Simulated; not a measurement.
# ZnCa2N2, PBE: a self-consistent calculation at fixed positions

Program: an electronic-structure code (development build), plane waves with its own PAW datasets. The cell matches entry 1005002 of the Crystallography Open Database, at 1.021 times its volume per atom.

## Input

Lengths are in Å, energies in eV and positions fractional. Keys for the starting density, mixing and convergence are left out.

```yaml
crystal:
  lattice:
    - [0.0, 3.608841, 0.0]
    - [3.608841, 0.0, 0.0]
    - [1.80442, 1.80442, -6.373906]
  atoms:
    - { symbol: Zn, position: [0.0, 0.0, 0.0] }
    - { symbol: Ca, position: [0.336, 0.336, 0.328] }
    - { symbol: Ca, position: [0.664, 0.664, 0.672] }
    - { symbol: "N", position: [0.1455, 0.1455, 0.709] }
    - { symbol: "N", position: [0.8545, 0.8545, 0.291] }
kpoints:
  mp_grid: { grid: [5, 5, 3], shift: [0.5, 0.5, 0.0] }
magnetization:
  spin_polarized: false
scf:
  occupations: { method: fermi_dirac }
  lower_state_search: "off"
hamiltonian:
  pseudopotentials: { kind: paw }
  xc: pbe
basis:
  ecutwfc: 420
```

## Result

- Free energy: -7724.2587 eV per cell, -1544.8517 eV per atom (its zero depends on the PAW datasets)
- Energy extrapolated to zero smearing: -7724.2578 eV per cell
- Valence electrons: 42
- k-points at the start of the run: 24
- Spin: not polarised

Electrons near each atom are the smooth valence density's integral over a sphere (radii in Å: Zn 1.40, Ca 1.40, N 1.02). The spheres may overlap, only waves up to 11 Å⁻¹ are summed, and the values aren't ionic charges.

| Atom | Electrons |
|---|---|
| Zn 1 | 11.87 |
| Ca 2 | 8.57 |
| Ca 3 | 8.57 |
| N 4 | 4.78 |
| N 5 | 4.78 |

Long-wave Fourier components of the smooth valence density, as the integral over the cell of the density times exp(-iG·r), in electrons:

| h k l | d, Å | Re | Im |
|---|---|---|---|
| 0 0 1 | 6.374 | 0.39 | 0.00 |
| 0 1 0 | 3.472 | 7.38 | 0.00 |
| 0 1 1 | 3.472 | 7.38 | 0.00 |
| 1 0 0 | 3.472 | 7.38 | 0.00 |
| 1 0 1 | 3.472 | 7.38 | 0.00 |
| 0 0 2 | 3.187 | -4.64 | 0.00 |
| 0 1 -1 | 2.751 | 12.5 | 0.00 |
| 1 0 -1 | 2.751 | 12.5 | 0.00 |
| 0 1 2 | 2.751 | 12.5 | 0.00 |
| 1 0 2 | 2.751 | 12.5 | 0.00 |
| 1 1 1 | 2.552 | 23.2 | 0.00 |
| 1 -1 0 | 2.552 | 23.2 | 0.00 |
| 1 1 0 | 2.369 | 1.56 | 0.00 |
| 1 1 2 | 2.369 | 1.56 | 0.00 |

This state isn't known to be the ground state.
